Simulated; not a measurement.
# YbIn5Co, PBE +U: a self-consistent calculation at fixed positions

Program: an electronic-structure code (development build), plane waves with its own PAW datasets. The cell matches entry 1536992 of the Crystallography Open Database, at 0.994 times its volume per atom.

## Input

Lengths are in Å, energies in eV and positions fractional. Keys for the starting density, mixing and convergence are left out.

```yaml
crystal:
  lattice:
    - [4.54926023, 0.0, 0.0]
    - [0.0, 4.54926023, 0.0]
    - [0.0, 0.0, 7.41712026]
  atoms:
    - { symbol: Yb, position: [0.0, 0.0, 0.0], spin: 6.0 }
    - { symbol: In, position: [0.5, 0.5, 0.0] }
    - { symbol: In, position: [0.5, 0.0, 0.30469] }
    - { symbol: In, position: [0.0, 0.5, 0.30469] }
    - { symbol: In, position: [0.5, 0.0, 0.69531] }
    - { symbol: In, position: [0.0, 0.5, 0.69531] }
    - { symbol: Co, position: [0.0, 0.0, 0.5], spin: -4.0 }
kpoints:
  mp_grid: { grid: [4, 4, 3], shift: [0.0, 0.0, 0.5] }
magnetization:
  spin_polarized: true
scf:
  occupations: { method: fermi_dirac }
  lower_state_search: "off"
hamiltonian:
  pseudopotentials: { kind: paw }
  xc: pbe
  hubbard:
    projectors: atomic
    sites:
      - { species: Co, l: d, u_eff: 5.36 }
      - { species: Yb, l: f, u_eff: 4.3 }
basis:
  ecutwfc: 420
```

## Result

- Free energy: -46908.7571 eV per cell, -6701.2510 eV per atom (its zero depends on the PAW datasets)
- Valence electrons: 106
- Spin: collinear
- Total spin moment of the cell: about -2.0 μB

Electrons near each atom are the smooth valence density's integral over a sphere (radii in Å: Yb 1.40, In 1.40, Co 1.39). The spheres may overlap, only waves up to 11 Å⁻¹ are summed, and the values aren't ionic charges. The spin moments are the program's own, from other spheres that don't overlap.

| Atom | Electrons | Spin moment, μB |
|---|---|---|
| Yb 1 | 22.18 | 0.00 |
| In 2 | 11.49 | -0.01 |
| In 3 | 11.58 | 0.01 |
| In 4 | 11.58 | 0.01 |
| In 5 | 11.58 | 0.01 |
| In 6 | 11.58 | 0.01 |
| Co 7 | 16.50 | -1.93 |

Long-wave Fourier components of the smooth valence density, as its integral over the cell times exp(-iG·r), in electrons:

| h k l | d, Å | Re | Im |
|---|---|---|---|
| 0 0 1 | 7.417 | 2.17 | 0.00 |
| 0 1 0 | 4.549 | 24.7 | 0.00 |
| 1 0 0 | 4.549 | 24.7 | 0.00 |
| 0 1 1 | 3.878 | -4.45 | 0.00 |
| 0 1 -1 | 3.878 | -4.45 | 0.00 |
| 1 0 1 | 3.878 | -4.45 | 0.00 |
| 1 0 -1 | 3.878 | -4.45 | 0.00 |
| 0 0 2 | 3.709 | 13.6 | 0.00 |
| 1 1 0 | 3.217 | 6.04 | 0.00 |
| 1 -1 0 | 3.217 | 6.04 | 0.00 |
| 1 1 1 | 2.951 | 21.3 | 0.00 |
| 1 1 -1 | 2.951 | 21.3 | 0.00 |
| 1 -1 1 | 2.951 | 21.3 | 0.00 |
| 1 -1 -1 | 2.951 | 21.3 | 0.00 |

This state isn't known to be the ground state.
